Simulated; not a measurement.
# Cs8F6Rb, r2SCAN: a self-consistent calculation at fixed positions

Program: an electronic-structure code (development build), plane waves with its own PAW datasets. The system is an isolated atom, molecule or cluster in a periodic box.

## Input

Lengths are in Å, energies in eV and positions fractional. Keys for the starting density, mixing and convergence are left out.

```yaml
crystal:
  lattice:
    - [12.399871, 0.0, 0.0]
    - [0.0, 12.399871, 0.0]
    - [0.0, 0.0, 12.399871]
  atoms:
    - { symbol: Cs, position: [0.69128103, 0.30871897, 0.30871897] }
    - { symbol: Cs, position: [0.30871897, 0.69128103, 0.30871897] }
    - { symbol: Cs, position: [0.30871897, 0.30871897, 0.69128103] }
    - { symbol: Cs, position: [0.30871897, 0.30871897, 0.30871897] }
    - { symbol: Cs, position: [0.69128103, 0.69128103, 0.69128103] }
    - { symbol: F, position: [0.285765246, 0.5, 0.5] }
    - { symbol: F, position: [0.5, 0.285765246, 0.5] }
    - { symbol: F, position: [0.714234754, 0.5, 0.5] }
    - { symbol: F, position: [0.5, 0.714234754, 0.5] }
    - { symbol: F, position: [0.5, 0.5, 0.285765246] }
    - { symbol: F, position: [0.5, 0.5, 0.714234754] }
    - { symbol: Rb, position: [0.5, 0.5, 0.5] }
    - { symbol: Cs, position: [0.69128103, 0.69128103, 0.30871897] }
    - { symbol: Cs, position: [0.69128103, 0.30871897, 0.69128103] }
    - { symbol: Cs, position: [0.30871897, 0.69128103, 0.69128103] }
kpoints:
  mp_grid: { grid: [1, 1, 1], shift: [0.0, 0.0, 0.0] }
magnetization:
  spin_polarized: false
scf:
  occupations: { method: fermi_dirac, width: 0.0363 }
  lower_state_search: "off"
hamiltonian:
  pseudopotentials: { kind: paw }
  xc: r2scan
total_charge: 1
basis:
  ecutwfc: 500
```

## Result

- Free energy: -53636.3160 eV per cell, -3575.7544 eV per atom (its zero depends on the PAW datasets)
- Energy extrapolated to zero smearing: -53636.3160 eV per cell
- Valence electrons: 122
- k-points at the start of the run: 1
- Spin: not polarised

Electrons near each atom are the smooth valence density's integral over a sphere (radii in Å: Cs 1.40, F 0.96, Rb 1.40). The spheres may overlap, only waves up to 11 Å⁻¹ are summed, and the values aren't ionic charges.

| Atom | Electrons |
|---|---|
| Cs 1 | 6.65 |
| Cs 2 | 6.65 |
| Cs 3 | 6.65 |
| Cs 4 | 6.65 |
| Cs 5 | 6.65 |
| F 6 | 6.66 |
| F 7 | 6.66 |
| F 8 | 6.66 |
| F 9 | 6.66 |
| F 10 | 6.66 |
| F 11 | 6.66 |
| Rb 12 | 7.54 |
| Cs 13 | 6.65 |
| Cs 14 | 6.65 |
| Cs 15 | 6.65 |

Long-wave Fourier components of the smooth valence density, as its integral over the cell times exp(-iG·r), in electrons:

| h k l | d, Å | Re | Im |
|---|---|---|---|
| 0 0 1 | 12.400 | -63.7 | 0.00 |
| 0 1 0 | 12.400 | -63.7 | 0.00 |
| 1 0 0 | 12.400 | -63.7 | 0.00 |
| 0 1 1 | 8.768 | 36.5 | 0.00 |
| 0 1 -1 | 8.768 | 36.5 | 0.00 |
| 1 0 1 | 8.768 | 36.5 | 0.00 |
| 1 0 -1 | 8.768 | 36.5 | 0.00 |
| 1 1 0 | 8.768 | 36.5 | 0.00 |
| 1 -1 0 | 8.768 | 36.5 | 0.00 |
| 1 1 1 | 7.159 | -19.6 | 0.00 |
| 1 1 -1 | 7.159 | -19.6 | 0.00 |
| 1 -1 1 | 7.159 | -19.6 | 0.00 |
| 1 -1 -1 | 7.159 | -19.6 | 0.00 |
| 0 0 2 | 6.200 | -15.7 | 0.00 |

This state isn't known to be the ground state.
